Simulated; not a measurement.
# Co4Se8, r2SCAN: a self-consistent calculation at fixed positions

Program: an electronic-structure code (development build), plane waves with its own PAW datasets. The cell is a known structure type with other elements put in, then strained and with its atoms displaced. It was generated, and needn't be a real material.

## Input

Lengths are in Å, energies in eV and positions fractional. Keys for the starting density, mixing and convergence are left out.

```yaml
crystal:
  lattice:
    - [5.751114, 0.029793, -0.00417]
    - [0.029793, 5.679236, -0.011551]
    - [-0.00417, -0.011551, 5.641877]
  atoms:
    - { symbol: Co, position: [0.019383, 0.000399, 0.011095] }
    - { symbol: Co, position: [0.520558, 0.994057, 0.508391] }
    - { symbol: Co, position: [0.511129, 0.545454, 0.003019] }
    - { symbol: Co, position: [0.990524, 0.523355, 0.489747] }
    - { symbol: Se, position: [0.333477, 0.398831, 0.393616] }
    - { symbol: Se, position: [0.098509, 0.619988, 0.922673] }
    - { symbol: Se, position: [0.881354, 0.113495, 0.626609] }
    - { symbol: Se, position: [0.604569, 0.888698, 0.116708] }
    - { symbol: Se, position: [0.621208, 0.596307, 0.604766] }
    - { symbol: Se, position: [0.846121, 0.409273, 0.112208] }
    - { symbol: Se, position: [0.088904, 0.877048, 0.370592] }
    - { symbol: Se, position: [0.400391, 0.129131, 0.862576] }
kpoints:
  mp_grid: { grid: [3, 3, 3], shift: [0.0, 0.5, 0.0] }
magnetization:
  spin_polarized: false
scf:
  occupations: { method: fermi_dirac }
  lower_state_search: "off"
hamiltonian:
  pseudopotentials: { kind: paw }
  xc: r2scan
basis:
  ecutwfc: 500
```

## Result

- Free energy: -64351.0076 eV per cell, -5362.5840 eV per atom (its zero depends on the PAW datasets)
- Energy extrapolated to zero smearing: -64350.8799 eV per cell
- Valence electrons: 196
- k-points at the start of the run: 14
- Spin: not polarised

Electrons near each atom are the smooth valence density's integral over a sphere (radii in Å: Co 1.39, Se 1.40). The spheres may overlap, only waves up to 11 Å⁻¹ are summed, and the values aren't ionic charges.

| Atom | Electrons |
|---|---|
| Co 1 | 17.16 |
| Co 2 | 17.08 |
| Co 3 | 17.41 |
| Co 4 | 17.45 |
| Se 5 | 15.36 |
| Se 6 | 15.43 |
| Se 7 | 15.33 |
| Se 8 | 15.49 |
| Se 9 | 15.37 |
| Se 10 | 15.56 |
| Se 11 | 15.53 |
| Se 12 | 15.33 |

Long-wave Fourier components of the smooth valence density, as the integral over the cell of the density times exp(-iG·r), in electrons:

| h k l | d, Å | Re | Im |
|---|---|---|---|
| 1 0 0 | 5.751 | 1.95 | 5.51 |
| 0 1 0 | 5.679 | -3.01 | 8.34 |
| 0 0 1 | 5.642 | 1.06 | -3.10 |
| 1 1 0 | 4.062 | -2.73 | 0.66 |
| 1 0 -1 | 4.030 | 0.90 | 5.38 |
| 1 0 1 | 4.024 | -3.70 | -6.89 |
| 1 -1 0 | 4.020 | 0.04 | -2.60 |
| 0 1 -1 | 4.011 | -7.06 | -0.01 |
| 0 1 1 | 3.994 | 7.63 | 7.68 |
| 1 1 -1 | 3.303 | 16.5 | -7.95 |
| 1 1 1 | 3.290 | 17.8 | -8.82 |
| 1 -1 1 | 3.277 | 12.5 | -4.21 |
| 1 -1 -1 | 3.271 | 9.86 | -4.88 |
| 2 0 0 | 2.875 | 54.9 | -7.11 |

This state isn't known to be the ground state. Spin polarisation was switched off, and a magnetic state may lie much lower.
